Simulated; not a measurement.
# GaTi, PBEsol: a self-consistent calculation at fixed positions

Program: an electronic-structure code (development build), plane waves with its own PAW datasets. The cell is a known structure type with other elements put in, then strained and with its atoms displaced. It was generated, and needn't be a real material.

## Input

Lengths are in Å, energies in eV and positions fractional. Keys for the starting density, mixing and convergence are left out.

```yaml
crystal:
  lattice:
    - [3.111388, -3.3e-05, 0.020197]
    - [-3.3e-05, 3.087129, 0.011503]
    - [0.020197, 0.011503, 3.208037]
  atoms:
    - { symbol: Ga, position: [0.025493, 0.988389, 0.035622] }
    - { symbol: Ti, position: [0.45996, 0.394921, 0.520066] }
kpoints:
  mp_grid: { grid: [6, 6, 6], shift: [0.5, 0.5, 0.0] }
magnetization:
  spin_polarized: false
scf:
  occupations: { method: gaussian, width: 0.1643 }
  lower_state_search: "off"
hamiltonian:
  pseudopotentials: { kind: paw }
  xc: pbesol
basis:
  ecutwfc: 420
```

## Result

- Free energy: -6217.4725 eV per cell, -3108.7362 eV per atom (its zero depends on the PAW datasets)
- Energy extrapolated to zero smearing: -6217.4562 eV per cell
- Valence electrons: 25
- k-points at the start of the run: 108
- Spin: not polarised

Electrons near each atom are the smooth valence density's integral over a sphere (radii in Å: Ga 1.40, Ti 1.40). The spheres may overlap, only waves up to 11 Å⁻¹ are summed, and the values aren't ionic charges.

| Atom | Electrons |
|---|---|
| Ga 1 | 12.43 |
| Ti 2 | 11.09 |

Long-wave Fourier components of the smooth valence density, as its integral over the cell times exp(-iG·r), in electrons:

| h k l | d, Å | Re | Im |
|---|---|---|---|
| 0 0 1 | 3.208 | 1.55 | -1.13 |
| 1 0 0 | 3.111 | 1.88 | -3.40 |
| 0 1 0 | 3.087 | 3.34 | -3.97 |
| 1 0 1 | 2.248 | 12.5 | -2.14 |
| 0 1 1 | 2.232 | 12.1 | 1.64 |
| 1 0 -1 | 2.219 | 12.5 | 2.47 |
| 0 1 -1 | 2.216 | 11.0 | 6.01 |
| 1 -1 0 | 2.192 | 12.1 | -3.84 |
| 1 1 0 | 2.191 | 10.6 | 3.55 |
| 1 1 1 | 1.821 | 3.04 | -4.95 |
| 1 -1 1 | 1.813 | 2.08 | -0.65 |
| 1 -1 -1 | 1.806 | 2.30 | 1.11 |
| 1 1 -1 | 1.798 | 4.10 | -2.73 |
| 0 0 2 | 1.604 | 8.54 | -3.34 |

This state isn't known to be the ground state.
